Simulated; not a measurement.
# Mn2N2Zn2F4, a composed functional: a self-consistent calculation at fixed positions

Program: an electronic-structure code (development build), plane waves with its own PAW datasets. The cell is a stack of two films. It was generated, and needn't be a real material.

## Input

Lengths are in Å, energies in eV and positions fractional. Keys for the starting density, mixing and convergence are left out.

```yaml
crystal:
  lattice:
    - [3.122171, -0.000199, -5.5e-05]
    - [1.560913, 2.703987, 0.000158]
    - [-0.000195, 0.000757, 11.05852]
  atoms:
    - { symbol: Mn, position: [0.9239, 0.162447, 0.129724] }
    - { symbol: Mn, position: [0.256625, 0.483342, 0.307208] }
    - { symbol: "N", position: [0.244647, 0.505463, 0.044949] }
    - { symbol: "N", position: [0.603036, 0.839269, 0.2178] }
    - { symbol: Zn, position: [0.295955, 0.077848, 0.540569] }
    - { symbol: Zn, position: [0.608356, 0.422241, 0.835842] }
    - { symbol: F, position: [0.625489, 0.412555, 0.612652] }
    - { symbol: F, position: [0.965376, 0.731443, 0.909544] }
    - { symbol: F, position: [0.958765, 0.74094, 0.461784] }
    - { symbol: F, position: [0.294831, 0.070411, 0.761944] }
kpoints:
  mp_grid: { grid: [7, 7, 2], shift: [0.0, 0.0, 0.0] }
magnetization:
  spin_polarized: false
scf:
  occupations: { method: fermi_dirac, width: 0.0359 }
  lower_state_search: "off"
hamiltonian:
  pseudopotentials: { kind: paw }
  xc: { exchange: r2scan, correlation: pbe }
basis:
  ecutwfc: 500
```

## Result

- Free energy: -18462.4160 eV per cell, -1846.2416 eV per atom (its zero depends on the PAW datasets)
- Energy extrapolated to zero smearing: -18462.4086 eV per cell
- Valence electrons: 92
- k-points at the start of the run: 50
- Spin: not polarised

Electrons near each atom are the smooth valence density's integral over a sphere (radii in Å: Mn 1.40, N 1.02, Zn 1.40, F 0.96). The spheres may overlap, only waves up to 11 Å⁻¹ are summed, and the values aren't ionic charges.

| Atom | Electrons |
|---|---|
| Mn 1 | 15.30 |
| Mn 2 | 14.99 |
| N 3 | 4.79 |
| N 4 | 4.98 |
| Zn 5 | 12.00 |
| Zn 6 | 12.04 |
| F 7 | 6.85 |
| F 8 | 6.87 |
| F 9 | 6.88 |
| F 10 | 6.85 |

Long-wave Fourier components of the smooth valence density, as its integral over the cell times exp(-iG·r), in electrons:

| h k l | d, Å | Re | Im |
|---|---|---|---|
| 0 0 1 | 11.059 | -0.30 | -4.09 |
| 0 0 2 | 5.529 | -3.85 | -1.11 |
| 0 0 3 | 3.686 | -17.6 | 6.34 |
| 0 0 4 | 2.765 | -5.48 | -17.9 |
| 0 1 0 | 2.704 | -6.58 | -8.77 |
| 1 0 0 | 2.704 | 2.22 | -7.93 |
| 1 1 0 | 2.704 | 5.30 | 3.99 |
| 0 1 1 | 2.627 | -0.39 | 0.12 |
| 1 0 -1 | 2.627 | 11.5 | 21.8 |
| 1 0 1 | 2.627 | 1.67 | -1.26 |
| 0 1 -1 | 2.627 | -4.77 | -3.58 |
| 1 1 1 | 2.626 | 21.6 | 2.51 |
| 1 1 -1 | 2.626 | -0.32 | -1.44 |
| 0 1 2 | 2.429 | -6.93 | -9.05 |

This state isn't known to be the ground state.
